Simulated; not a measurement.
# Cu2La6, r2SCAN +U: a self-consistent calculation at fixed positions

Program: an electronic-structure code (development build), plane waves with its own PAW datasets. The cell is a known structure type with other elements put in, at an estimated volume. It was generated, and needn't be a real material.

## Input

Lengths are in Å, energies in eV and positions fractional. Keys for the starting density, mixing and convergence are left out.

```yaml
crystal:
  lattice:
    - [5.744191, 0.0, 0.0]
    - [-2.872096, 4.97462, 0.0]
    - [0.0, 0.0, 10.179913]
  atoms:
    - { symbol: Cu, position: [0.3333, 0.6667, 0.25] }
    - { symbol: Cu, position: [0.6666, 0.3333, 0.75] }
    - { symbol: La, position: [0.0, 0.0, 0.25] }
    - { symbol: La, position: [0.0, 0.0, 0.75] }
    - { symbol: La, position: [0.3333, 0.6667, 0.583] }
    - { symbol: La, position: [0.6666, 0.3333, 0.083] }
    - { symbol: La, position: [0.3333, 0.6667, 0.917] }
    - { symbol: La, position: [0.6667, 0.3334, 0.417] }
kpoints:
  mp_grid: { grid: [4, 4, 2], shift: [0.0, 0.0, 0.5] }
magnetization:
  spin_polarized: false
scf:
  occupations: { method: fermi_dirac }
  lower_state_search: "off"
hamiltonian:
  pseudopotentials: { kind: paw }
  xc: r2scan
  hubbard:
    projectors: all-electron-ortho-atomic
    sites: [{ species: Cu, l: d, u_eff: 2.31 }]
basis:
  ecutwfc: 500
```

## Result

- Free energy: -50848.3162 eV per cell, -6356.0395 eV per atom (its zero depends on the PAW datasets)
- Energy extrapolated to zero smearing: -50848.0891 eV per cell
- Valence electrons: 104
- k-points at the start of the run: 16
- Spin: not polarised

Electrons near each atom are the smooth valence density's integral over a sphere (radii in Å: Cu 1.40, La 1.40). The spheres may overlap, only waves up to 11 Å⁻¹ are summed, and the values aren't ionic charges.

| Atom | Electrons |
|---|---|
| Cu 1 | 18.22 |
| Cu 2 | 18.22 |
| La 3 | 8.15 |
| La 4 | 8.15 |
| La 5 | 8.22 |
| La 6 | 8.22 |
| La 7 | 8.22 |
| La 8 | 8.22 |

Eigenvalues of the Hubbard occupation matrices (for one spin):

- Cu 1 3d: 0.98 0.98 0.98 0.98 0.98
- Cu 2 3d: 0.98 0.98 0.98 0.98 0.98

Long-wave Fourier components of the smooth valence density, as its integral over the cell times exp(-iG·r), in electrons:

| h k l | d, Å | Re | Im |
|---|---|---|---|
| 0 0 2 | 5.090 | -34.5 | 0.00 |
| 0 1 0 | 4.975 | -17.2 | 0.00 |
| 1 -1 0 | 4.975 | -17.2 | -0.01 |
| 1 0 0 | 4.975 | -17.2 | -0.01 |
| 0 1 1 | 4.470 | 17.7 | 0.00 |
| 0 1 -1 | 4.470 | -17.7 | 0.00 |
| 1 -1 1 | 4.470 | 17.7 | 0.01 |
| 1 -1 -1 | 4.470 | -17.7 | -0.01 |
| 1 0 1 | 4.470 | -17.7 | -0.01 |
| 1 0 -1 | 4.470 | 17.7 | 0.01 |
| 0 1 2 | 3.558 | 0.59 | 0.00 |
| 0 1 -2 | 3.558 | 0.59 | 0.00 |
| 1 -1 2 | 3.558 | 0.59 | 0.00 |
| 1 -1 -2 | 3.558 | 0.59 | 0.00 |

This state isn't known to be the ground state.
